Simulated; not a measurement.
# C4O4, PBEsol: a self-consistent calculation at fixed positions

Program: an electronic-structure code (development build), plane waves with its own PAW datasets. The cell is strained, with displaced atoms. It was generated, and needn't be a real material.

## Input

Lengths are in Å, energies in eV and positions fractional. Keys for the starting density, mixing and convergence are left out.

```yaml
crystal:
  lattice:
    - [5.79597422, -0.0242621, 0.02769436]
    - [-0.0242621, 5.79601553, -0.0296077]
    - [0.02769436, -0.0296077, 5.8034398]
  atoms:
    - { symbol: C, position: [0.96601919, 0.96275952, 0.96084095] }
    - { symbol: C, position: [0.54529731, 0.04779352, 0.45303808] }
    - { symbol: C, position: [0.45686526, 0.54584174, 0.01588494] }
    - { symbol: C, position: [0.05490464, 0.48749332, 0.54777803] }
    - { symbol: O, position: [0.08707746, 0.06379605, 0.05254727] }
    - { symbol: O, position: [0.43474003, 0.92649088, 0.5675224] }
    - { symbol: O, position: [0.54345358, 0.44477913, 0.93283438] }
    - { symbol: O, position: [0.93762474, 0.57447219, 0.43325431] }
kpoints:
  mp_grid: { grid: [3, 3, 3], shift: [0.0, 0.0, 0.5] }
magnetization:
  spin_polarized: false
scf:
  occupations: { method: fermi_dirac }
  lower_state_search: "off"
hamiltonian:
  pseudopotentials: { kind: paw }
  xc: pbesol
basis:
  ecutwfc: 420
```

## Result

- Free energy: -3215.8615 eV per cell, -401.9827 eV per atom (its zero depends on the PAW datasets)
- Energy extrapolated to zero smearing: -3215.8615 eV per cell
- Valence electrons: 40
- k-points at the start of the run: 14
- Spin: not polarised

Electrons near each atom are the smooth valence density's integral over a sphere (radii in Å: C 1.06, O 0.95). The spheres may overlap, only waves up to 11 Å⁻¹ are summed, and the values aren't ionic charges.

| Atom | Electrons |
|---|---|
| C 1 | 5.19 |
| C 2 | 4.58 |
| C 3 | 6.15 |
| C 4 | 5.00 |
| O 5 | 6.15 |
| O 6 | 5.93 |
| O 7 | 6.50 |
| O 8 | 6.08 |

Long-wave Fourier components of the smooth valence density, as its integral over the cell times exp(-iG·r), in electrons:

| h k l | d, Å | Re | Im |
|---|---|---|---|
| 0 0 1 | 5.803 | 0.46 | 0.98 |
| 0 1 0 | 5.796 | -0.24 | 1.46 |
| 1 0 0 | 5.796 | -0.62 | -1.89 |
| 0 1 -1 | 4.122 | 0.32 | -4.45 |
| 1 0 1 | 4.120 | 0.05 | -5.67 |
| 1 -1 0 | 4.115 | 0.63 | -4.38 |
| 1 0 -1 | 4.081 | -0.95 | 3.26 |
| 1 1 0 | 4.081 | 0.10 | -3.51 |
| 0 1 1 | 4.080 | -0.05 | -5.26 |
| 1 -1 1 | 3.379 | 22.7 | 0.22 |
| 1 1 -1 | 3.339 | 22.1 | -2.92 |
| 1 1 1 | 3.338 | 22.4 | 0.48 |
| 1 -1 -1 | 3.335 | 24.2 | 0.38 |
| 0 0 2 | 2.901 | 19.1 | 1.08 |

This state isn't known to be the ground state.
